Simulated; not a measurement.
# HgCe, PBE: a self-consistent calculation at fixed positions

Program: an electronic-structure code (development build), plane waves with its own PAW datasets. The cell is a known structure type with other elements put in, at an estimated volume. It was generated, and needn't be a real material.

## Input

Lengths are in Å, energies in eV and positions fractional. Keys for the starting density, mixing and convergence are left out.

```yaml
crystal:
  lattice:
    - [3.765006, 0.0, 0.0]
    - [0.0, 3.765006, 0.0]
    - [0.0, 0.0, 3.765006]
  atoms:
    - { symbol: Hg, position: [0.5, 0.5, 0.5] }
    - { symbol: Ce, position: [0.0, 0.0, 0.0] }
kpoints:
  mp_grid: { grid: [5, 5, 5], shift: [0.0, 0.0, 0.0] }
magnetization:
  spin_polarized: false
scf:
  occupations: { method: fermi_dirac }
  lower_state_search: "off"
hamiltonian:
  pseudopotentials: { kind: paw }
  xc: pbe
basis:
  ecutwfc: 420
```

## Result

- Free energy: -20389.7041 eV per cell, -10194.8521 eV per atom (its zero depends on the PAW datasets)
- Energy extrapolated to zero smearing: -20389.5638 eV per cell
- Valence electrons: 32
- k-points at the start of the run: 10
- Spin: not polarised

Electrons near each atom are the smooth valence density's integral over a sphere (radii in Å: Hg 1.40, Ce 1.40). The spheres may overlap, only waves up to 11 Å⁻¹ are summed, and the values aren't ionic charges.

| Atom | Electrons |
|---|---|
| Hg 1 | 18.71 |
| Ce 2 | 9.34 |

Long-wave Fourier components of the smooth valence density, as its integral over the cell times exp(-iG·r), in electrons:

| h k l | d, Å | Re | Im |
|---|---|---|---|
| 0 0 1 | 3.765 | -8.41 | 0.00 |
| 0 1 0 | 3.765 | -8.41 | 0.00 |
| 1 0 0 | 3.765 | -8.41 | 0.00 |
| 0 1 1 | 2.662 | 14.8 | 0.00 |
| 0 1 -1 | 2.662 | 14.8 | 0.00 |
| 1 0 1 | 2.662 | 14.8 | 0.00 |
| 1 0 -1 | 2.662 | 14.8 | 0.00 |
| 1 1 0 | 2.662 | 14.8 | 0.00 |
| 1 -1 0 | 2.662 | 14.8 | 0.00 |
| 1 1 1 | 2.174 | -6.49 | 0.00 |
| 1 1 -1 | 2.174 | -6.49 | 0.00 |
| 1 -1 1 | 2.174 | -6.49 | 0.00 |
| 1 -1 -1 | 2.174 | -6.49 | 0.00 |
| 0 0 2 | 1.883 | 8.10 | 0.00 |

This state isn't known to be the ground state.
